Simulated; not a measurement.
# TbGe6V6, a composed functional: a self-consistent calculation at fixed positions

Program: an electronic-structure code (development build), plane waves with its own PAW datasets. The cell is a known structure type with other elements put in, then strained and with its atoms displaced. It was generated, and needn't be a real material.

## Input

Lengths are in Å, energies in eV and positions fractional. Keys for the starting density, mixing and convergence are left out.

```yaml
crystal:
  lattice:
    - [2.508477, 4.399117, -0.001661]
    - [-2.532929, 4.413235, 0.032594]
    - [-0.053618, 0.027954, 7.938592]
  atoms:
    - { symbol: Tb, position: [0.987815, 0.015382, 0.000752] }
    - { symbol: Ge, position: [0.336349, 0.270232, 0.490988] }
    - { symbol: Ge, position: [0.680407, 0.660909, 0.492185] }
    - { symbol: Ge, position: [0.329067, 0.332635, 0.995547] }
    - { symbol: Ge, position: [0.654929, 0.687279, 0.982934] }
    - { symbol: Ge, position: [0.981053, 0.004601, 0.343203] }
    - { symbol: Ge, position: [0.985663, 0.003879, 0.651278] }
    - { symbol: V, position: [0.485858, 0.506352, 0.249903] }
    - { symbol: V, position: [0.492816, 0.005303, 0.253872] }
    - { symbol: V, position: [0.995904, 0.495119, 0.244032] }
    - { symbol: V, position: [0.035458, 0.493669, 0.752418] }
    - { symbol: V, position: [0.528969, 0.988409, 0.749234] }
    - { symbol: V, position: [0.490764, 0.502864, 0.744894] }
kpoints:
  mp_grid: { grid: [4, 4, 3], shift: [0.5, 0.0, 0.5] }
magnetization:
  spin_polarized: false
scf:
  occupations: { method: gaussian, width: 0.0104 }
  lower_state_search: standard
hamiltonian:
  pseudopotentials: { kind: paw }
  xc: { exchange: r2scan, correlation: pbesol }
basis:
  ecutwfc: 500
```

## Result

- Free energy: -53338.9209 eV per cell, -4102.9939 eV per atom (its zero depends on the PAW datasets)
- Energy extrapolated to zero smearing: -53338.9209 eV per cell
- Valence electrons: 181
- k-points at the start of the run: 24
- Spin: not polarised

Electrons near each atom are the smooth valence density's integral over a sphere (radii in Å: Tb 1.40, Ge 1.40, V 1.40). The spheres may overlap, only waves up to 11 Å⁻¹ are summed, and the values aren't ionic charges.

| Atom | Electrons |
|---|---|
| Tb 1 | 17.03 |
| Ge 2 | 13.61 |
| Ge 3 | 13.58 |
| Ge 4 | 13.76 |
| Ge 5 | 13.70 |
| Ge 6 | 13.41 |
| Ge 7 | 13.40 |
| V 8 | 12.76 |
| V 9 | 12.98 |
| V 10 | 12.85 |
| V 11 | 12.92 |
| V 12 | 12.97 |
| V 13 | 12.82 |

Long-wave Fourier components of the smooth valence density, as its integral over the cell times exp(-iG·r), in electrons:

| h k l | d, Å | Re | Im |
|---|---|---|---|
| 0 0 1 | 7.938 | 2.42 | 0.05 |
| 1 1 0 | 4.406 | -10.6 | 2.42 |
| 0 1 0 | 4.386 | -0.84 | -2.78 |
| 1 0 0 | 4.365 | -6.07 | 1.33 |
| 0 0 2 | 3.969 | -9.75 | 4.29 |
| 0 1 1 | 3.864 | -3.54 | 0.54 |
| 1 1 1 | 3.864 | 0.93 | 1.26 |
| 1 1 -1 | 3.841 | 6.06 | 1.44 |
| 1 0 -1 | 3.838 | 1.83 | -0.80 |
| 0 1 -1 | 3.814 | 0.02 | 1.65 |
| 1 0 1 | 3.812 | 0.71 | -2.03 |
| 0 1 2 | 2.966 | 5.28 | -2.96 |
| 1 1 2 | 2.959 | -0.76 | -8.91 |
| 1 0 -2 | 2.949 | 3.59 | 4.63 |

This state isn't known to be the ground state.
